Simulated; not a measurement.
# RuBr, r2SCAN +U: a self-consistent calculation at fixed positions

Program: an electronic-structure code (development build), plane waves with its own PAW datasets. The cell is a known structure type with other elements put in, at an estimated volume. It was generated, and needn't be a real material.

## Input

Lengths are in Å, energies in eV and positions fractional. Keys for the starting density, mixing and convergence are left out.

```yaml
crystal:
  lattice:
    - [1.99134646, 1.14970127, 3.24594109]
    - [-1.99134646, 1.14970127, 3.24594109]
    - [0.0, -2.29940153, 3.24594109]
  atoms:
    - { symbol: Ru, position: [0.0, 0.0, 0.0] }
    - { symbol: Br, position: [0.5, 0.5, 0.5] }
kpoints:
  mp_grid: { grid: [6, 6, 6], shift: [0.0, 0.0, 0.0] }
magnetization:
  spin_polarized: false
scf:
  occupations: { method: fermi_dirac }
  lower_state_search: "off"
hamiltonian:
  pseudopotentials: { kind: paw }
  xc: r2scan
  hubbard:
    projectors: all-electron-ortho-atomic
    sites: [{ species: Ru, l: d, u_eff: 1.83 }]
basis:
  ecutwfc: 500
```

## Result

- Free energy: -8680.1444 eV per cell, -4340.0722 eV per atom (its zero depends on the PAW datasets)
- Energy extrapolated to zero smearing: -8680.1079 eV per cell
- Valence electrons: 23
- k-points at the start of the run: 32
- Spin: not polarised

Electrons near each atom are the smooth valence density's integral over a sphere (radii in Å: Ru 1.40, Br 1.40). The spheres may overlap, only waves up to 11 Å⁻¹ are summed, and the values aren't ionic charges.

| Atom | Electrons |
|---|---|
| Ru 1 | 14.72 |
| Br 2 | 6.14 |

Eigenvalues of the Hubbard occupation matrices (for one spin):

- Ru 1 4d: 0.37 0.37 0.99 0.99 0.99

Long-wave Fourier components of the smooth valence density, as its integral over the cell times exp(-iG·r), in electrons:

| h k l | d, Å | Re | Im |
|---|---|---|---|
| 0 0 1 | 3.251 | 7.16 | 0.00 |
| 0 1 0 | 3.251 | 7.16 | 0.00 |
| 1 0 0 | 3.251 | 7.16 | 0.00 |
| 1 1 1 | 3.246 | 7.16 | 0.00 |
| 0 1 1 | 2.814 | 11.6 | 0.00 |
| 1 0 1 | 2.814 | 11.6 | 0.00 |
| 1 1 0 | 2.814 | 11.6 | 0.00 |
| 0 1 -1 | 1.991 | 6.62 | 0.00 |
| 1 0 -1 | 1.991 | 6.62 | 0.00 |
| 1 -1 0 | 1.991 | 6.62 | 0.00 |
| 1 1 2 | 1.989 | 6.60 | 0.00 |
| 1 2 1 | 1.989 | 6.60 | 0.00 |
| 2 1 1 | 1.989 | 6.60 | 0.00 |
| 1 1 -1 | 1.698 | 4.11 | 0.00 |

This state isn't known to be the ground state.
